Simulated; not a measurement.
# As4PtLa2, PBE: a self-consistent calculation at fixed positions

Program: an electronic-structure code (development build), plane waves with its own PAW datasets. The cell is a known structure type with other elements put in, at an estimated volume. It was generated, and needn't be a real material.

## Input

Lengths are in Å, energies in eV and positions fractional. Keys for the starting density, mixing and convergence are left out.

```yaml
crystal:
  lattice:
    - [-3.308923, 3.308923, 4.269578]
    - [3.308923, -3.308923, 4.269578]
    - [3.308923, 3.308923, -4.269578]
  atoms:
    - { symbol: As, position: [0.214, 0.214, 0.428] }
    - { symbol: As, position: [0.214, 0.786, 0.0] }
    - { symbol: As, position: [0.786, 0.786, 0.572] }
    - { symbol: As, position: [0.786, 0.214, 0.0] }
    - { symbol: Pt, position: [0.0, 0.0, 0.0] }
    - { symbol: La, position: [0.75, 0.25, 0.5] }
    - { symbol: La, position: [0.25, 0.75, 0.5] }
kpoints:
  mp_grid: { grid: [4, 4, 4], shift: [0.5, 0.5, 0.5] }
magnetization:
  spin_polarized: false
scf:
  occupations: { method: fermi_dirac, width: 0.0324 }
  lower_state_search: "off"
hamiltonian:
  pseudopotentials: { kind: paw }
  xc: pbe
basis:
  ecutwfc: 420
```

## Result

- Free energy: -44443.3683 eV per cell, -6349.0526 eV per atom (its zero depends on the PAW datasets)
- Energy extrapolated to zero smearing: -44443.3513 eV per cell
- Valence electrons: 100
- k-points at the start of the run: 11
- Spin: not polarised

Electrons near each atom are the smooth valence density's integral over a sphere (radii in Å: As 1.40, Pt 1.40, La 1.40). The spheres may overlap, only waves up to 11 Å⁻¹ are summed, and the values aren't ionic charges.

| Atom | Electrons |
|---|---|
| As 1 | 14.91 |
| As 2 | 14.91 |
| As 3 | 14.91 |
| As 4 | 14.91 |
| Pt 5 | 19.02 |
| La 6 | 8.18 |
| La 7 | 8.18 |

Long-wave Fourier components of the smooth valence density, as its integral over the cell times exp(-iG·r), in electrons:

| h k l | d, Å | Re | Im |
|---|---|---|---|
| 0 1 0 | 5.231 | 26.6 | 0.00 |
| 0 1 -1 | 5.231 | 26.6 | 0.00 |
| 1 0 0 | 5.231 | 26.6 | 0.00 |
| 1 0 -1 | 5.231 | 26.6 | 0.00 |
| 0 0 1 | 4.679 | 3.17 | 0.00 |
| 1 -1 0 | 4.679 | 3.17 | 0.00 |
| 1 1 -1 | 4.270 | 49.7 | 0.00 |
| 1 -1 1 | 3.309 | -17.4 | 0.00 |
| 1 -1 -1 | 3.309 | -17.4 | 0.00 |
| 0 2 -1 | 3.154 | 22.0 | 0.00 |
| 1 1 0 | 3.154 | 22.0 | 0.00 |
| 1 1 -2 | 3.154 | 22.0 | 0.00 |
| 2 0 -1 | 3.154 | 22.0 | 0.00 |
| 0 1 1 | 2.796 | 2.47 | 0.00 |

This state isn't known to be the ground state.
